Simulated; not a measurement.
# TbPd2Si2, PBE: a self-consistent calculation at fixed positions

Program: an electronic-structure code (development build), plane waves with its own PAW datasets. The cell is strained, with displaced atoms. It was generated, and needn't be a real material.

## Input

Lengths are in Å, energies in eV and positions fractional. Keys for the starting density, mixing and convergence are left out.

```yaml
crystal:
  lattice:
    - [0.017066, 4.212855, 0.09306]
    - [4.102535, 0.017066, 0.033438]
    - [2.019062, 2.001584, -4.847723]
  atoms:
    - { symbol: Tb, position: [0.950267, 0.020276, 0.979442] }
    - { symbol: Pd, position: [0.809318, 0.208919, 0.477144] }
    - { symbol: Pd, position: [0.213055, 0.814435, 0.548757] }
    - { symbol: Si, position: [0.338236, 0.369904, 0.260502] }
    - { symbol: Si, position: [0.616506, 0.625105, 0.829902] }
kpoints:
  mp_grid: { grid: [5, 5, 4], shift: [0.5, 0.5, 0.0] }
magnetization:
  spin_polarized: true
scf:
  occupations: { method: fermi_dirac }
hamiltonian:
  pseudopotentials: { kind: paw }
  xc: pbe
basis:
  ecutwfc: 420
```

## Result

- Free energy: -25162.9872 eV per cell, -5032.5974 eV per atom (its zero depends on the PAW datasets)
- Energy extrapolated to zero smearing: -25162.8745 eV per cell
- Valence electrons: 63
- k-points at the start of the run: 51
- Spin: collinear
- Total spin moment of the cell: about 5.9 μB

Electrons near each atom are the smooth valence density's integral over a sphere (radii in Å: Tb 1.40, Pd 1.40, Si 1.40). The spheres may overlap, only waves up to 11 Å⁻¹ are summed, and the values aren't ionic charges. The spin moments are the program's own, from other spheres that don't overlap.

| Atom | Electrons | Spin moment, μB |
|---|---|---|
| Tb 1 | 16.86 | 5.83 |
| Pd 2 | 17.79 | 0.01 |
| Pd 3 | 17.76 | 0.01 |
| Si 4 | 4.23 | 0.00 |
| Si 5 | 3.84 | -0.01 |

Long-wave Fourier components of the smooth valence density, as its integral over the cell times exp(-iG·r), in electrons:

| h k l | d, Å | Re | Im |
|---|---|---|---|
| 0 0 1 | 4.907 | -13.2 | 4.06 |
| 1 0 0 | 3.933 | 18.9 | 3.34 |
| 1 0 1 | 3.807 | 6.83 | 6.60 |
| 0 1 0 | 3.807 | 19.7 | -2.41 |
| 0 1 1 | 3.763 | -3.75 | 3.07 |
| 1 1 1 | 2.949 | -8.95 | 8.30 |
| 1 -1 0 | 2.927 | -6.13 | 5.00 |
| 1 0 -1 | 2.641 | 0.37 | 2.13 |
| 0 1 -1 | 2.578 | 8.23 | -2.38 |
| 1 1 0 | 2.577 | 29.9 | -1.12 |
| 0 1 2 | 2.538 | 23.8 | -2.16 |
| 1 -1 -1 | 2.536 | 22.5 | 4.20 |
| 1 0 2 | 2.528 | 5.64 | 5.98 |
| 1 -1 1 | 2.492 | 26.5 | 3.81 |

This state isn't known to be the ground state. An open f shell has many self-consistent states, and a run often ends in a higher one.
